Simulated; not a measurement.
# Pd3Cd3Os3, r2SCAN: a self-consistent calculation at fixed positions

Program: an electronic-structure code (development build), plane waves with its own PAW datasets. The cell is a known structure type with other elements put in, then strained and with its atoms displaced. It was generated, and needn't be a real material.

## Input

Lengths are in Å, energies in eV and positions fractional. Keys for the starting density, mixing and convergence are left out.

```yaml
crystal:
  lattice:
    - [7.119433, 0.090227, 0.038418]
    - [-3.481578, 5.815742, 0.052461]
    - [0.020202, 0.043517, 3.490717]
  atoms:
    - { symbol: Pd, position: [0.31583, 0.654818, 0.021172] }
    - { symbol: Pd, position: [0.671756, 0.341977, 0.968863] }
    - { symbol: Cd, position: [0.260898, 0.002824, 0.987661] }
    - { symbol: Cd, position: [0.731858, 0.745639, 0.022076] }
    - { symbol: Cd, position: [0.010058, 0.262548, 0.996698] }
    - { symbol: Pd, position: [0.999157, 0.998854, 0.49669] }
    - { symbol: Os, position: [0.594674, 0.013445, 0.544443] }
    - { symbol: Os, position: [0.40564, 0.409436, 0.478329] }
    - { symbol: Os, position: [0.011055, 0.60093, 0.486818] }
kpoints:
  mp_grid: { grid: [3, 3, 5], shift: [0.5, 0.5, 0.0] }
magnetization:
  spin_polarized: false
scf:
  occupations: { method: fermi_dirac, width: 0.0491 }
  lower_state_search: "off"
hamiltonian:
  pseudopotentials: { kind: paw }
  xc: r2scan
basis:
  ecutwfc: 500
```

## Result

- Free energy: -79946.2143 eV per cell, -8882.9127 eV per atom (its zero depends on the PAW datasets)
- Energy extrapolated to zero smearing: -79946.1675 eV per cell
- Valence electrons: 162
- k-points at the start of the run: 23
- Spin: not polarised

Electrons near each atom are the smooth valence density's integral over a sphere (radii in Å: Pd 1.40, Cd 1.40, Os 1.40). The spheres may overlap, only waves up to 11 Å⁻¹ are summed, and the values aren't ionic charges.

| Atom | Electrons |
|---|---|
| Pd 1 | 17.66 |
| Pd 2 | 17.57 |
| Cd 3 | 19.12 |
| Cd 4 | 19.11 |
| Cd 5 | 19.20 |
| Pd 6 | 17.82 |
| Os 7 | 14.58 |
| Os 8 | 14.61 |
| Os 9 | 14.62 |

Long-wave Fourier components of the smooth valence density, as its integral over the cell times exp(-iG·r), in electrons:

| h k l | d, Å | Re | Im |
|---|---|---|---|
| 1 0 0 | 6.154 | 7.55 | -2.61 |
| 1 -1 0 | 6.014 | 6.59 | 0.75 |
| 0 1 0 | 5.858 | 5.26 | -0.75 |
| 2 -1 0 | 3.559 | 8.92 | 12.5 |
| 0 0 1 | 3.490 | 25.9 | 0.53 |
| 1 1 0 | 3.462 | 8.71 | -7.09 |
| 1 -2 0 | 3.387 | 9.77 | -11.0 |
| 2 0 0 | 3.077 | 0.14 | -5.29 |
| 1 0 1 | 3.065 | -7.86 | -2.92 |
| 0 1 1 | 3.031 | -0.95 | 4.45 |
| 1 -1 -1 | 3.023 | -7.29 | 6.64 |
| 1 -1 1 | 3.014 | -2.06 | -3.88 |
| 1 0 -1 | 3.007 | -2.41 | 1.30 |
| 2 -2 0 | 3.007 | 4.46 | 3.47 |

This state isn't known to be the ground state.
